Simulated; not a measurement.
# Li4Mg2Si2O8, PBE: a self-consistent calculation at fixed positions

Program: an electronic-structure code (development build), plane waves with its own PAW datasets. The cell is a known structure type with other elements put in, at an estimated volume. It was generated, and needn't be a real material.

## Input

Lengths are in Å, energies in eV and positions fractional. Keys for the starting density, mixing and convergence are left out.

```yaml
crystal:
  lattice:
    - [6.364085, 0.0, 0.0]
    - [0.0, 5.410879, 0.0]
    - [0.0, 0.0, 5.008467]
  atoms:
    - { symbol: Li, position: [0.7503, 0.8312, 0.995] }
    - { symbol: Li, position: [0.7497, 0.1688, 0.495] }
    - { symbol: Li, position: [0.2497, 0.8312, 0.995] }
    - { symbol: Li, position: [0.2503, 0.1688, 0.495] }
    - { symbol: Mg, position: [0.5, 0.33172, 0.9968] }
    - { symbol: Mg, position: [0.0, 0.66828, 0.4968] }
    - { symbol: Si, position: [0.0, 0.3209, 0.9851] }
    - { symbol: Si, position: [0.5, 0.6791, 0.4851] }
    - { symbol: O, position: [0.5, 0.6868, 0.1569] }
    - { symbol: O, position: [0.0, 0.3132, 0.6569] }
    - { symbol: O, position: [0.5, 0.3867, 0.5804] }
    - { symbol: O, position: [0.0, 0.6133, 0.0804] }
    - { symbol: O, position: [0.7887, 0.1799, 0.0979] }
    - { symbol: O, position: [0.7113, 0.8201, 0.5979] }
    - { symbol: O, position: [0.2113, 0.1799, 0.0979] }
    - { symbol: O, position: [0.2887, 0.8201, 0.5979] }
kpoints:
  mp_grid: { grid: [3, 4, 4], shift: [0.5, 0.5, 0.5] }
magnetization:
  spin_polarized: false
scf:
  occupations: { method: fermi_dirac }
  lower_state_search: "off"
hamiltonian:
  pseudopotentials: { kind: paw }
  xc: pbe
basis:
  ecutwfc: 420
```

## Result

- Free energy: -10499.0351 eV per cell, -656.1897 eV per atom (its zero depends on the PAW datasets)
- Energy extrapolated to zero smearing: -10499.0351 eV per cell
- Valence electrons: 88
- k-points at the start of the run: 8
- Spin: not polarised

Electrons near each atom are the smooth valence density's integral over a sphere (radii in Å: Li 1.40, Mg 1.40, Si 1.40, O 0.95). The spheres may overlap, only waves up to 11 Å⁻¹ are summed, and the values aren't ionic charges.

| Atom | Electrons |
|---|---|
| Li 1 | 3.56 |
| Li 2 | 3.56 |
| Li 3 | 3.56 |
| Li 4 | 3.56 |
| Mg 5 | 9.30 |
| Mg 6 | 9.30 |
| Si 7 | 7.03 |
| Si 8 | 7.03 |
| O 9 | 5.85 |
| O 10 | 5.85 |
| O 11 | 5.82 |
| O 12 | 5.82 |
| O 13 | 5.84 |
| O 14 | 5.84 |
| O 15 | 5.84 |
| O 16 | 5.84 |

Long-wave Fourier components of the smooth valence density, as its integral over the cell times exp(-iG·r), in electrons:

| h k l | d, Å | Re | Im |
|---|---|---|---|
| 0 1 0 | 5.411 | -9.16 | 0.00 |
| 1 1 0 | 4.122 | 0.00 | 3.08 |
| 1 -1 0 | 4.122 | 0.00 | -3.08 |
| 1 0 1 | 3.936 | -4.82 | 0.77 |
| 1 0 -1 | 3.936 | -4.82 | -0.77 |
| 0 1 1 | 3.676 | 0.75 | -12.7 |
| 0 1 -1 | 3.676 | -0.75 | -12.7 |
| 1 1 1 | 3.183 | 3.56 | -0.68 |
| 1 1 -1 | 3.183 | 3.56 | 0.68 |
| 1 -1 1 | 3.183 | 3.56 | -0.68 |
| 1 -1 -1 | 3.183 | 3.56 | 0.68 |
| 2 0 0 | 3.182 | 10.8 | 0.00 |
| 2 1 0 | 2.743 | -27.3 | 0.00 |
| 2 -1 0 | 2.743 | -27.3 | 0.00 |

This state isn't known to be the ground state.
